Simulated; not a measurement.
# IAs4O6K, a composed functional: a self-consistent calculation at fixed positions

Program: an electronic-structure code (development build), plane waves with its own PAW datasets. The cell is disordered. It was generated, and needn't be a real material.

## Input

Lengths are in Å, energies in eV and positions fractional. Keys for the starting density, mixing and convergence are left out.

```yaml
crystal:
  lattice:
    - [6.295821, 0.198154, 0.400485]
    - [-0.488856, 6.40423, -0.589812]
    - [1.174749, -0.022011, 6.049314]
  atoms:
    - { symbol: I, position: [0.622425, 0.872216, 0.583943] }
    - { symbol: As, position: [0.301633, 0.304848, 0.196962] }
    - { symbol: As, position: [0.887518, 0.479808, 0.481447] }
    - { symbol: As, position: [0.160714, 0.700525, 0.739993] }
    - { symbol: As, position: [0.154982, 0.908939, 0.356989] }
    - { symbol: O, position: [0.660182, 0.510747, 0.876997] }
    - { symbol: O, position: [0.488952, 0.489095, 0.476468] }
    - { symbol: O, position: [0.506681, 0.261023, 0.720767] }
    - { symbol: O, position: [0.591294, 0.67081, 0.201535] }
    - { symbol: O, position: [0.33285, 0.64864, 0.04555] }
    - { symbol: O, position: [0.932047, 0.635599, 0.119428] }
    - { symbol: K, position: [0.826136, 0.102208, 0.054019] }
kpoints:
  mp_grid: { grid: [3, 3, 3], shift: [0.0, 0.5, 0.5] }
magnetization:
  spin_polarized: false
scf:
  occupations: { method: fermi_dirac }
  lower_state_search: "off"
hamiltonian:
  pseudopotentials: { kind: paw }
  xc: { exchange: { rpbe: 0.82, pbe: 0.18 }, correlation: pbe }
basis:
  ecutwfc: 420
```

## Result

- Free energy: -31895.7382 eV per cell, -2657.9782 eV per atom (its zero depends on the PAW datasets)
- Energy extrapolated to zero smearing: -31895.6004 eV per cell
- Valence electrons: 122
- k-points at the start of the run: 14
- Spin: not polarised

Electrons near each atom are the smooth valence density's integral over a sphere (radii in Å: I 1.40, As 1.40, O 0.95, K 1.40). The spheres may overlap, only waves up to 11 Å⁻¹ are summed, and the values aren't ionic charges.

| Atom | Electrons |
|---|---|
| I 1 | 14.91 |
| As 2 | 13.44 |
| As 3 | 13.49 |
| As 4 | 13.49 |
| As 5 | 13.52 |
| O 6 | 5.22 |
| O 7 | 5.27 |
| O 8 | 5.22 |
| O 9 | 5.21 |
| O 10 | 5.27 |
| O 11 | 5.28 |
| K 12 | 7.81 |

Long-wave Fourier components of the smooth valence density, as the integral over the cell of the density times exp(-iG·r), in electrons:

| h k l | d, Å | Re | Im |
|---|---|---|---|
| 0 1 0 | 6.410 | -15.7 | 19.9 |
| 1 0 0 | 6.106 | -3.25 | -4.30 |
| 0 0 1 | 5.934 | -14.8 | -8.43 |
| 1 0 1 | 4.909 | -11.3 | -12.6 |
| 0 1 -1 | 4.585 | 7.20 | -7.78 |
| 1 -1 0 | 4.475 | -1.17 | -9.26 |
| 1 1 0 | 4.369 | 2.36 | 4.46 |
| 0 1 1 | 4.156 | -13.0 | -9.82 |
| 1 -1 1 | 4.102 | 5.68 | -13.7 |
| 1 0 -1 | 3.808 | 9.35 | 1.43 |
| 1 1 1 | 3.721 | 0.87 | 15.3 |
| 1 1 -1 | 3.346 | 19.7 | 6.59 |
| 1 -1 -1 | 3.207 | 9.69 | 27.4 |
| 0 2 0 | 3.205 | -0.89 | 6.29 |

This state isn't known to be the ground state.
